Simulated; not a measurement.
# B2YIr3, PBE: a self-consistent calculation at fixed positions

Program: an electronic-structure code (development build), plane waves with its own PAW datasets. The cell is strained, with displaced atoms. It was generated, and needn't be a real material.

## Input

Lengths are in Å, energies in eV and positions fractional. Keys for the starting density, mixing and convergence are left out.

```yaml
crystal:
  lattice:
    - [2.602631, 4.70518, 0.048577]
    - [2.680479, -4.750175, -0.023604]
    - [0.00574, -0.023971, -3.089848]
  atoms:
    - { symbol: B, position: [0.334255, 0.663638, 0.012736] }
    - { symbol: B, position: [0.66101, 0.339367, 0.013441] }
    - { symbol: "Y", position: [0.995432, 0.00229, 0.999168] }
    - { symbol: Ir, position: [0.499514, 0.994967, 0.510182] }
    - { symbol: Ir, position: [0.004519, 0.50791, 0.500493] }
    - { symbol: Ir, position: [0.498878, 0.503039, 0.499138] }
kpoints:
  mp_grid: { grid: [4, 4, 6], shift: [0.5, 0.0, 0.0] }
magnetization:
  spin_polarized: false
scf:
  occupations: { method: fermi_dirac }
  lower_state_search: "off"
hamiltonian:
  pseudopotentials: { kind: paw }
  xc: pbe
basis:
  ecutwfc: 420
```

## Result

- Free energy: -39970.1937 eV per cell, -6661.6989 eV per atom (its zero depends on the PAW datasets)
- Energy extrapolated to zero smearing: -39970.1570 eV per cell
- Valence electrons: 68
- k-points at the start of the run: 48
- Spin: not polarised

Electrons near each atom are the smooth valence density's integral over a sphere (radii in Å: B 1.15, Y 1.40, Ir 1.40). The spheres may overlap, only waves up to 11 Å⁻¹ are summed, and the values aren't ionic charges.

| Atom | Electrons |
|---|---|
| B 1 | 3.37 |
| B 2 | 3.24 |
| Y 3 | 9.01 |
| Ir 4 | 16.45 |
| Ir 5 | 16.49 |
| Ir 6 | 16.48 |

Long-wave Fourier components of the smooth valence density, as its integral over the cell times exp(-iG·r), in electrons:

| h k l | d, Å | Re | Im |
|---|---|---|---|
| 1 -1 0 | 4.727 | -7.69 | 0.75 |
| 0 1 0 | 4.645 | -7.91 | 1.27 |
| 1 0 0 | 4.579 | -7.86 | -0.33 |
| 0 0 1 | 3.090 | -22.3 | 0.40 |
| 1 -2 0 | 2.726 | -2.24 | 1.13 |
| 2 -1 0 | 2.687 | -2.27 | -0.03 |
| 1 1 0 | 2.641 | -2.19 | 0.36 |
| 1 -1 -1 | 2.605 | 11.9 | 0.39 |
| 0 1 1 | 2.578 | 11.6 | -0.20 |
| 1 0 -1 | 2.573 | 11.6 | 0.77 |
| 1 -1 1 | 2.568 | 11.6 | -0.61 |
| 0 1 -1 | 2.567 | 11.6 | -1.58 |
| 1 0 1 | 2.549 | 11.4 | 0.08 |
| 2 -2 0 | 2.363 | 25.1 | 0.54 |

This state isn't known to be the ground state.
